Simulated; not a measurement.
# Np2Fe4, HSE06: a self-consistent calculation at fixed positions

Program: an electronic-structure code (development build), plane waves with its own PAW datasets. The cell matches entry 1522347 of the Crystallography Open Database, at 1.009 times its volume per atom.

## Input

Lengths are in Å, energies in eV and positions fractional. Keys for the starting density, mixing and convergence are left out.

```yaml
crystal:
  lattice:
    - [0.0, 3.582582, 3.582582]
    - [3.582582, 0.0, 3.582582]
    - [3.582582, 3.582582, 0.0]
  atoms:
    - { symbol: Np, position: [0.0, 0.0, 0.0], spin: -3.0 }
    - { symbol: Np, position: [0.25, 0.25, 0.25], spin: -3.0 }
    - { symbol: Fe, position: [0.625, 0.625, 0.625], spin: 4.0 }
    - { symbol: Fe, position: [0.125, 0.625, 0.625], spin: 4.0 }
    - { symbol: Fe, position: [0.625, 0.625, 0.125], spin: -4.0 }
    - { symbol: Fe, position: [0.625, 0.125, 0.625], spin: 4.0 }
kpoints:
  mp_grid: { grid: [4, 4, 4], shift: [0, 0, 0] }
magnetization:
  spin_polarized: true
scf:
  occupations: { method: fermi_dirac }
hamiltonian:
  pseudopotentials: { kind: paw }
  xc: hse06
basis:
  ecutwfc: 420
```

## Result

- Free energy: -47041.2205 eV per cell, -7840.2034 eV per atom (its zero depends on the PAW datasets)
- Energy extrapolated to zero smearing: -47041.1445 eV per cell
- Valence electrons: 94
- k-points at the start of the run: 13
- Spin: collinear
- Total spin moment of the cell: about 0.6 μB

Electrons near each atom are the smooth valence density's integral over a sphere (radii in Å: Np 1.40, Fe 1.40). The spheres may overlap, only waves up to 11 Å⁻¹ are summed, and the values aren't ionic charges. The spin moments are the program's own, from other spheres that don't overlap.

| Atom | Electrons | Spin moment, μB |
|---|---|---|
| Np 1 | 12.39 | -4.07 |
| Np 2 | 12.39 | -4.07 |
| Fe 3 | 15.91 | 2.80 |
| Fe 4 | 15.91 | 2.80 |
| Fe 5 | 15.91 | 2.80 |
| Fe 6 | 15.91 | 2.80 |

Long-wave Fourier components of the smooth valence density, as the integral over the cell of the density times exp(-iG·r), in electrons:

| h k l | d, Å | Re | Im |
|---|---|---|---|
| 0 1 0 | 4.137 | -9.32 | 9.32 |
| 1 0 0 | 4.137 | -9.32 | 9.32 |
| 0 0 1 | 4.137 | -9.32 | 9.32 |
| 1 1 1 | 4.137 | -9.32 | -9.32 |
| 1 2 1 | 2.533 | 9.91 | 0.00 |
| 1 -1 0 | 2.533 | 9.91 | 0.00 |
| 2 1 1 | 2.533 | 9.91 | 0.00 |
| 0 1 -1 | 2.533 | 9.92 | 0.00 |
| 1 0 -1 | 2.533 | 9.91 | 0.00 |
| 1 1 2 | 2.533 | 9.91 | 0.00 |
| 1 2 0 | 2.160 | 16.2 | 16.2 |
| 1 -1 1 | 2.160 | 16.2 | -16.2 |
| 1 -1 -1 | 2.160 | 16.2 | 16.2 |
| 2 1 0 | 2.160 | 16.2 | 16.2 |

This state isn't known to be the ground state. An open f shell has many self-consistent states, and a run often ends in a higher one.
